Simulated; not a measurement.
# Zn5Tl4, a composed functional: a self-consistent calculation at fixed positions

Program: an electronic-structure code (development build), plane waves with its own PAW datasets. The cell is a known structure type with other elements put in, at an estimated volume, with no exact symmetry. It was generated, and needn't be a real material.

## Input

Lengths are in Å, energies in eV and positions fractional. Keys for the starting density, mixing and convergence are left out.

```yaml
crystal:
  lattice:
    - [-0.10236968, -0.0503523, 3.75699827]
    - [4.92234995, -5.2012985, 1.80661888]
    - [5.26162044, 5.43819931, -2.08953365]
  atoms:
    - { symbol: Zn, position: [0.386407, 0.018773, 0.67975] }
    - { symbol: Zn, position: [0.34199, 0.374221, 0.996348] }
    - { symbol: Zn, position: [0.676186, 0.012851, 0.356664] }
    - { symbol: Zn, position: [0.668078, 0.65715, 0.996523] }
    - { symbol: Tl, position: [0.97922, 0.343766, 0.369766] }
    - { symbol: Tl, position: [0.419697, 0.631991, 0.37475] }
    - { symbol: Tl, position: [0.992596, 0.687525, 0.626529] }
    - { symbol: Tl, position: [0.643941, 0.335781, 0.659161] }
    - { symbol: Zn, position: [0.911783, 0.027003, 0.974054] }
kpoints:
  mp_grid: { grid: [5, 3, 3], shift: [0.5, 0.0, 0.5] }
magnetization:
  spin_polarized: false
scf:
  occupations: { method: methfessel_paxton, width: 0.0257 }
  lower_state_search: "off"
hamiltonian:
  pseudopotentials: { kind: paw }
  xc: { exchange: { slater: 0.43, rpbe: 0.57 }, correlation: lyp }
basis:
  ecutwfc: 420
```

## Result

- Free energy: -61452.1714 eV per cell, -6828.0190 eV per atom (its zero depends on the PAW datasets)
- Energy extrapolated to zero smearing: -61452.1714 eV per cell
- Valence electrons: 112
- k-points at the start of the run: 23
- Spin: not polarised

Electrons near each atom are the smooth valence density's integral over a sphere (radii in Å: Zn 1.40, Tl 1.40). The spheres may overlap, only waves up to 11 Å⁻¹ are summed, and the values aren't ionic charges.

| Atom | Electrons |
|---|---|
| Zn 1 | 11.11 |
| Zn 2 | 10.99 |
| Zn 3 | 10.98 |
| Zn 4 | 10.97 |
| Tl 5 | 11.52 |
| Tl 6 | 11.58 |
| Tl 7 | 11.52 |
| Tl 8 | 11.45 |
| Zn 9 | 10.94 |

Long-wave Fourier components of the smooth valence density, as its integral over the cell times exp(-iG·r), in electrons:

| h k l | d, Å | Re | Im |
|---|---|---|---|
| 0 0 1 | 7.498 | -8.67 | 5.02 |
| 0 1 0 | 7.172 | -5.15 | -3.03 |
| 0 1 -1 | 5.289 | 0.08 | -5.24 |
| 0 1 1 | 5.082 | 0.94 | 3.62 |
| 0 0 2 | 3.749 | 15.2 | 6.50 |
| 0 2 0 | 3.586 | 9.52 | -5.12 |
| 1 0 -1 | 3.583 | -3.20 | 2.18 |
| 1 1 -1 | 3.564 | 5.28 | 3.68 |
| 1 0 0 | 3.509 | -8.71 | 11.2 |
| 1 1 0 | 3.459 | -0.02 | 6.10 |
| 0 1 -2 | 3.378 | -10.7 | 2.36 |
| 0 2 -1 | 3.286 | 4.53 | 2.28 |
| 0 1 2 | 3.269 | -6.35 | 4.69 |
| 0 2 1 | 3.186 | 2.77 | -1.69 |

This state isn't known to be the ground state.
